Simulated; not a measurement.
# Be8B2, PBE: a self-consistent calculation at fixed positions

Program: an electronic-structure code (development build), plane waves with its own PAW datasets. The cell is strained, with displaced atoms. It was generated, and needn't be a real material.

## Input

Lengths are in Å, energies in eV and positions fractional. Keys for the starting density, mixing and convergence are left out.

```yaml
crystal:
  lattice:
    - [3.268984, 0.078555, -0.081579]
    - [0.078555, 3.468087, -0.076833]
    - [-0.170713, -0.160782, 7.186718]
  atoms:
    - { symbol: Be, position: [0.959925, 0.984947, 0.994414] }
    - { symbol: Be, position: [0.51673, 0.44939, 0.012486] }
    - { symbol: Be, position: [0.956681, 0.513545, 0.464481] }
    - { symbol: Be, position: [0.50019, 0.021126, 0.5247] }
    - { symbol: B, position: [0.986032, 0.521393, 0.16816] }
    - { symbol: B, position: [0.485128, 0.02056, 0.830717] }
    - { symbol: Be, position: [0.999311, 0.006295, 0.294561] }
    - { symbol: Be, position: [0.463268, 0.509447, 0.280517] }
    - { symbol: Be, position: [0.460854, 0.475517, 0.676029] }
    - { symbol: Be, position: [0.978332, 0.997451, 0.687628] }
kpoints:
  mp_grid: { grid: [6, 5, 3], shift: [0.5, 0.0, 0.5] }
magnetization:
  spin_polarized: false
scf:
  occupations: { method: cold, width: 0.0102 }
  lower_state_search: "off"
hamiltonian:
  pseudopotentials: { kind: paw }
  xc: pbe
basis:
  ecutwfc: 420
```

## Result

- Free energy: -1052.7695 eV per cell, -105.2769 eV per atom (its zero depends on the PAW datasets)
- Energy extrapolated to zero smearing: -1052.7695 eV per cell
- Valence electrons: 22
- k-points at the start of the run: 45
- Spin: not polarised

Electrons near each atom are the smooth valence density's integral over a sphere (radii in Å: Be 1.31, B 1.15). The spheres may overlap, only waves up to 11 Å⁻¹ are summed, and the values aren't ionic charges.

| Atom | Electrons |
|---|---|
| Be 1 | 2.36 |
| Be 2 | 2.48 |
| Be 3 | 2.45 |
| Be 4 | 2.50 |
| B 5 | 3.29 |
| B 6 | 3.09 |
| Be 7 | 2.46 |
| Be 8 | 2.79 |
| Be 9 | 2.40 |
| Be 10 | 2.60 |

Long-wave Fourier components of the smooth valence density, as its integral over the cell times exp(-iG·r), in electrons:

| h k l | d, Å | Re | Im |
|---|---|---|---|
| 0 0 1 | 7.175 | 0.52 | -0.36 |
| 0 0 2 | 3.588 | -1.25 | -0.55 |
| 0 1 0 | 3.463 | 0.01 | -0.34 |
| 1 0 0 | 3.264 | -0.01 | 0.24 |
| 0 1 -1 | 3.172 | -0.55 | -3.33 |
| 0 1 1 | 3.068 | 0.49 | 2.99 |
| 1 0 -1 | 3.025 | -0.16 | 2.84 |
| 1 0 1 | 2.919 | 0.15 | -2.39 |
| 0 1 -2 | 2.547 | -0.11 | -1.92 |
| 1 0 -2 | 2.473 | -0.21 | 1.68 |
| 0 1 2 | 2.440 | 0.21 | 1.50 |
| 1 1 0 | 2.430 | -0.83 | 0.56 |
| 0 0 3 | 2.392 | -1.08 | 0.24 |
| 1 0 2 | 2.359 | 0.02 | -0.85 |

This state isn't known to be the ground state.
